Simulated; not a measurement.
# Tm4Ge6Eu6, r2SCAN: a self-consistent calculation at fixed positions

Program: an electronic-structure code (development build), plane waves with its own PAW datasets. The cell is a known structure type with other elements put in, at an estimated volume. It was generated, and needn't be a real material.

## Input

Lengths are in Å, energies in eV and positions fractional. Keys for the starting density, mixing and convergence are left out.

```yaml
crystal:
  lattice:
    - [4.391942, 0.0, 0.0]
    - [2.195971, -5.810255, 0.0]
    - [0.0, 0.0, -15.588567]
  atoms:
    - { symbol: Tm, position: [0.711, 0.578, 0.92] }
    - { symbol: Tm, position: [0.289, 0.422, 0.42] }
    - { symbol: Tm, position: [0.289, 0.422, 0.08] }
    - { symbol: Tm, position: [0.711, 0.578, 0.58] }
    - { symbol: Ge, position: [0.127, 0.746, 0.956] }
    - { symbol: Ge, position: [0.873, 0.254, 0.456] }
    - { symbol: Ge, position: [0.873, 0.254, 0.044] }
    - { symbol: Ge, position: [0.127, 0.746, 0.544] }
    - { symbol: Eu, position: [0.428, 0.144, 0.895] }
    - { symbol: Eu, position: [0.572, 0.856, 0.395] }
    - { symbol: Eu, position: [0.572, 0.856, 0.105] }
    - { symbol: Eu, position: [0.428, 0.144, 0.605] }
    - { symbol: Eu, position: [0.138, 0.724, 0.75] }
    - { symbol: Eu, position: [0.862, 0.276, 0.25] }
    - { symbol: Ge, position: [0.836, 0.328, 0.75] }
    - { symbol: Ge, position: [0.164, 0.672, 0.25] }
kpoints:
  mp_grid: { grid: [5, 3, 2], shift: [0.0, 0.0, 0.0] }
magnetization:
  spin_polarized: false
scf:
  occupations: { method: fermi_dirac }
hamiltonian:
  pseudopotentials: { kind: paw }
  xc: r2scan
basis:
  ecutwfc: 500
```

## Result

- Free energy: -130148.0772 eV per cell, -8134.2548 eV per atom (its zero depends on the PAW datasets)
- Energy extrapolated to zero smearing: -130147.1546 eV per cell
- Valence electrons: 278
- k-points at the start of the run: 16 (the crystal's symmetry wasn't imposed)
- Spin: not polarised

Electrons near each atom are the smooth valence density's integral over a sphere (radii in Å: Tm 1.40, Ge 1.40, Eu 1.40). The spheres may overlap, only waves up to 11 Å⁻¹ are summed, and the values aren't ionic charges.

| Atom | Electrons |
|---|---|
| Tm 1 | 21.29 |
| Tm 2 | 21.29 |
| Tm 3 | 21.29 |
| Tm 4 | 21.29 |
| Ge 5 | 13.40 |
| Ge 6 | 13.40 |
| Ge 7 | 13.40 |
| Ge 8 | 13.40 |
| Eu 9 | 14.72 |
| Eu 10 | 14.72 |
| Eu 11 | 14.72 |
| Eu 12 | 14.72 |
| Eu 13 | 14.69 |
| Eu 14 | 14.69 |
| Ge 15 | 12.95 |
| Ge 16 | 12.95 |

Long-wave Fourier components of the smooth valence density, as its integral over the cell times exp(-iG·r), in electrons:

| h k l | d, Å | Re | Im |
|---|---|---|---|
| 0 0 2 | 7.794 | 49.2 | 0.00 |
| 0 1 0 | 5.810 | -54.8 | 0.00 |
| 0 1 1 | 5.444 | -10.3 | 0.00 |
| 0 1 -1 | 5.444 | 10.3 | 0.00 |
| 0 1 2 | 4.658 | -13.9 | 0.00 |
| 0 1 -2 | 4.658 | -13.9 | 0.00 |
| 1 0 0 | 4.108 | -2.14 | 0.00 |
| 1 1 0 | 4.108 | -2.14 | 0.00 |
| 1 0 1 | 3.973 | -13.5 | 0.00 |
| 1 0 -1 | 3.973 | 13.5 | 0.00 |
| 1 1 1 | 3.973 | 13.5 | 0.00 |
| 1 1 -1 | 3.973 | -13.5 | 0.00 |
| 0 0 4 | 3.897 | -5.55 | 0.00 |
| 0 1 3 | 3.873 | -29.8 | 0.00 |

This state isn't known to be the ground state.
